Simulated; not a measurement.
# Si2Co6Y6, PBE: a self-consistent calculation at fixed positions

Program: an electronic-structure code (development build), plane waves with its own PAW datasets. The cell is a known structure type with other elements put in, then strained and with its atoms displaced. It was generated, and needn't be a real material.

## Input

Lengths are in Å, energies in eV and positions fractional. Keys for the starting density, mixing and convergence are left out.

```yaml
crystal:
  lattice:
    - [4.055042, -0.055105, 0.032804]
    - [2.095495, -5.150915, 0.075479]
    - [-0.104144, 0.152045, -12.775481]
  atoms:
    - { symbol: Si, position: [0.974903, 0.975346, 0.975511] }
    - { symbol: Si, position: [0.007104, 0.947238, 0.476774] }
    - { symbol: Co, position: [0.683876, 0.603127, 0.759768] }
    - { symbol: Co, position: [0.354863, 0.349629, 0.259286] }
    - { symbol: "Y", position: [0.955475, 0.985435, 0.781067] }
    - { symbol: "Y", position: [0.006053, 0.958932, 0.249326] }
    - { symbol: Co, position: [0.57591, 0.866125, 0.934489] }
    - { symbol: Co, position: [0.463196, 0.06492, 0.417569] }
    - { symbol: Co, position: [0.466354, 0.097436, 0.094535] }
    - { symbol: Co, position: [0.598447, 0.851732, 0.581946] }
    - { symbol: "Y", position: [0.245815, 0.474523, 0.912002] }
    - { symbol: "Y", position: [0.749949, 0.533928, 0.408941] }
    - { symbol: "Y", position: [0.705484, 0.554288, 0.103789] }
    - { symbol: "Y", position: [0.300079, 0.38405, 0.60533] }
kpoints:
  mp_grid: { grid: [5, 4, 2], shift: [0.0, 0.0, 0.5] }
magnetization:
  spin_polarized: false
scf:
  occupations: { method: fermi_dirac }
  lower_state_search: "off"
hamiltonian:
  pseudopotentials: { kind: paw }
  xc: pbe
basis:
  ecutwfc: 420
```

## Result

- Free energy: -55123.1157 eV per cell, -3937.3654 eV per atom (its zero depends on the PAW datasets)
- Energy extrapolated to zero smearing: -55122.8565 eV per cell
- Valence electrons: 176
- k-points at the start of the run: 20
- Spin: not polarised

Electrons near each atom are the smooth valence density's integral over a sphere (radii in Å: Si 1.40, Co 1.39, Y 1.40). The spheres may overlap, only waves up to 11 Å⁻¹ are summed, and the values aren't ionic charges.

| Atom | Electrons |
|---|---|
| Si 1 | 4.09 |
| Si 2 | 3.66 |
| Co 3 | 16.56 |
| Co 4 | 16.60 |
| Y 5 | 9.06 |
| Y 6 | 8.98 |
| Co 7 | 17.35 |
| Co 8 | 17.06 |
| Co 9 | 16.77 |
| Co 10 | 16.74 |
| Y 11 | 9.06 |
| Y 12 | 8.99 |
| Y 13 | 8.95 |
| Y 14 | 8.89 |

Long-wave Fourier components of the smooth valence density, as its integral over the cell times exp(-iG·r), in electrons:

| h k l | d, Å | Re | Im |
|---|---|---|---|
| 0 0 1 | 12.772 | 2.40 | -2.97 |
| 0 0 2 | 6.386 | 2.27 | 4.88 |
| 0 1 0 | 5.121 | 16.0 | 7.57 |
| 0 1 -1 | 4.792 | 31.3 | 9.95 |
| 0 1 1 | 4.716 | -32.1 | -4.82 |
| 0 0 3 | 4.257 | -2.58 | 0.82 |
| 0 1 -2 | 4.041 | 26.8 | 7.81 |
| 0 1 2 | 3.951 | 19.7 | 8.80 |
| 1 1 0 | 3.804 | -49.8 | 2.97 |
| 1 0 0 | 3.735 | -52.2 | 12.1 |
| 1 1 -1 | 3.669 | -15.8 | 0.13 |
| 1 1 1 | 3.623 | 23.8 | 2.72 |
| 1 0 -1 | 3.591 | 21.6 | -6.15 |
| 1 0 1 | 3.579 | -20.1 | 6.45 |

This state isn't known to be the ground state.
